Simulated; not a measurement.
# Pd3Ca3Bi3, PBE: a self-consistent calculation at fixed positions

Program: an electronic-structure code (development build), plane waves with its own PAW datasets. The cell is a known structure type with other elements put in, then strained and with its atoms displaced. It was generated, and needn't be a real material.

## Input

Lengths are in Å, energies in eV and positions fractional. Keys for the starting density, mixing and convergence are left out.

```yaml
crystal:
  lattice:
    - [7.632515, -0.000584, 0.000193]
    - [-3.816764, 6.610713, -0.001207]
    - [9.6e-05, -0.000635, 3.778197]
  atoms:
    - { symbol: Pd, position: [0.326921, 0.652892, 0.992945] }
    - { symbol: Pd, position: [0.660905, 0.314774, 0.983962] }
    - { symbol: Ca, position: [0.595154, 0.99329, 0.487544] }
    - { symbol: Ca, position: [0.386979, 0.378281, 0.541492] }
    - { symbol: Ca, position: [0.004306, 0.598108, 0.531411] }
    - { symbol: Bi, position: [0.267099, 0.000471, 0.997214] }
    - { symbol: Bi, position: [0.705933, 0.719157, 0.051895] }
    - { symbol: Bi, position: [0.992237, 0.260819, 0.014613] }
    - { symbol: Pd, position: [0.990994, 0.004624, 0.509154] }
kpoints:
  mp_grid: { grid: [3, 3, 5], shift: [0.0, 0.0, 0.5] }
magnetization:
  spin_polarized: false
scf:
  occupations: { method: fermi_dirac }
  lower_state_search: "off"
hamiltonian:
  pseudopotentials: { kind: paw }
  xc: pbe
basis:
  ecutwfc: 420
```

## Result

- Free energy: -63564.0787 eV per cell, -7062.6754 eV per atom (its zero depends on the PAW datasets)
- Energy extrapolated to zero smearing: -63564.0390 eV per cell
- Valence electrons: 129
- k-points at the start of the run: 23
- Spin: not polarised

Electrons near each atom are the smooth valence density's integral over a sphere (radii in Å: Pd 1.40, Ca 1.40, Bi 1.40). The spheres may overlap, only waves up to 11 Å⁻¹ are summed, and the values aren't ionic charges.

| Atom | Electrons |
|---|---|
| Pd 1 | 17.41 |
| Pd 2 | 17.39 |
| Ca 3 | 8.63 |
| Ca 4 | 8.63 |
| Ca 5 | 8.57 |
| Bi 6 | 13.05 |
| Bi 7 | 13.03 |
| Bi 8 | 13.08 |
| Pd 9 | 17.48 |

Long-wave Fourier components of the smooth valence density, as its integral over the cell times exp(-iG·r), in electrons:

| h k l | d, Å | Re | Im |
|---|---|---|---|
| 1 -1 0 | 6.611 | 4.04 | 3.41 |
| 0 1 0 | 6.610 | 5.42 | -2.97 |
| 1 0 0 | 6.610 | 2.96 | -0.48 |
| 1 -2 0 | 3.817 | 21.4 | -8.92 |
| 2 -1 0 | 3.816 | 17.3 | 8.21 |
| 1 1 0 | 3.816 | 20.3 | -5.64 |
| 0 0 1 | 3.778 | 22.7 | 1.43 |
| 2 -2 0 | 3.305 | 2.28 | 3.99 |
| 0 2 0 | 3.305 | -0.14 | -4.72 |
| 2 0 0 | 3.305 | 1.70 | -1.42 |
| 0 1 -1 | 3.281 | -18.1 | 0.91 |
| 1 -1 1 | 3.280 | -12.4 | -1.58 |
| 1 0 -1 | 3.280 | -19.5 | -1.08 |
| 1 0 1 | 3.280 | -12.3 | -0.81 |

This state isn't known to be the ground state.
